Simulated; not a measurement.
# Si2ThOs2, r2SCAN: a self-consistent calculation at fixed positions

Program: an electronic-structure code (development build), plane waves with its own PAW datasets. The cell is strained, with displaced atoms. It was generated, and needn't be a real material.

## Input

Lengths are in Å, energies in eV and positions fractional. Keys for the starting density, mixing and convergence are left out.

```yaml
crystal:
  lattice:
    - [0.073666, 4.155791, 0.138978]
    - [4.345034, 0.073666, -0.05561]
    - [2.274454, 1.952024, -4.62613]
  atoms:
    - { symbol: Si, position: [0.386644, 0.372502, 0.239787] }
    - { symbol: Si, position: [0.620159, 0.629204, 0.751944] }
    - { symbol: Th, position: [0.010898, 0.001689, 0.995151] }
    - { symbol: Os, position: [0.757404, 0.240628, 0.50603] }
    - { symbol: Os, position: [0.250376, 0.762518, 0.499275] }
kpoints:
  mp_grid: { grid: [5, 5, 4], shift: [0.0, 0.0, 0.5] }
magnetization:
  spin_polarized: false
scf:
  occupations: { method: gaussian, width: 0.0173 }
  lower_state_search: "off"
hamiltonian:
  pseudopotentials: { kind: paw }
  xc: r2scan
basis:
  ecutwfc: 500
```

## Result

- Free energy: -37321.3805 eV per cell, -7464.2761 eV per atom (its zero depends on the PAW datasets)
- Energy extrapolated to zero smearing: -37321.3802 eV per cell
- Valence electrons: 52
- k-points at the start of the run: 50
- Spin: not polarised

Electrons near each atom are the smooth valence density's integral over a sphere (radii in Å: Si 1.40, Th 1.40, Os 1.40). The spheres may overlap, only waves up to 11 Å⁻¹ are summed, and the values aren't ionic charges.

| Atom | Electrons |
|---|---|
| Si 1 | 4.12 |
| Si 2 | 4.22 |
| Th 3 | 8.60 |
| Os 4 | 15.18 |
| Os 5 | 15.20 |

Long-wave Fourier components of the smooth valence density, as its integral over the cell times exp(-iG·r), in electrons:

| h k l | d, Å | Re | Im |
|---|---|---|---|
| 0 0 1 | 4.658 | -17.7 | 0.66 |
| 0 1 1 | 3.979 | 2.00 | 0.09 |
| 0 1 0 | 3.893 | 4.84 | -0.06 |
| 1 0 0 | 3.889 | 3.54 | -0.36 |
| 1 0 1 | 3.695 | 2.09 | -0.18 |
| 1 1 1 | 3.054 | -12.4 | 0.77 |
| 1 -1 0 | 2.946 | -12.2 | 0.02 |
| 1 1 0 | 2.591 | 18.1 | -0.75 |
| 1 0 -1 | 2.572 | 3.39 | -0.29 |
| 1 -1 -1 | 2.571 | 17.9 | -0.21 |
| 0 1 2 | 2.561 | 3.76 | 0.15 |
| 1 1 2 | 2.519 | 17.3 | -1.05 |
| 0 1 -1 | 2.493 | 1.81 | -0.13 |
| 1 -1 1 | 2.416 | 15.9 | -0.49 |

This state isn't known to be the ground state.
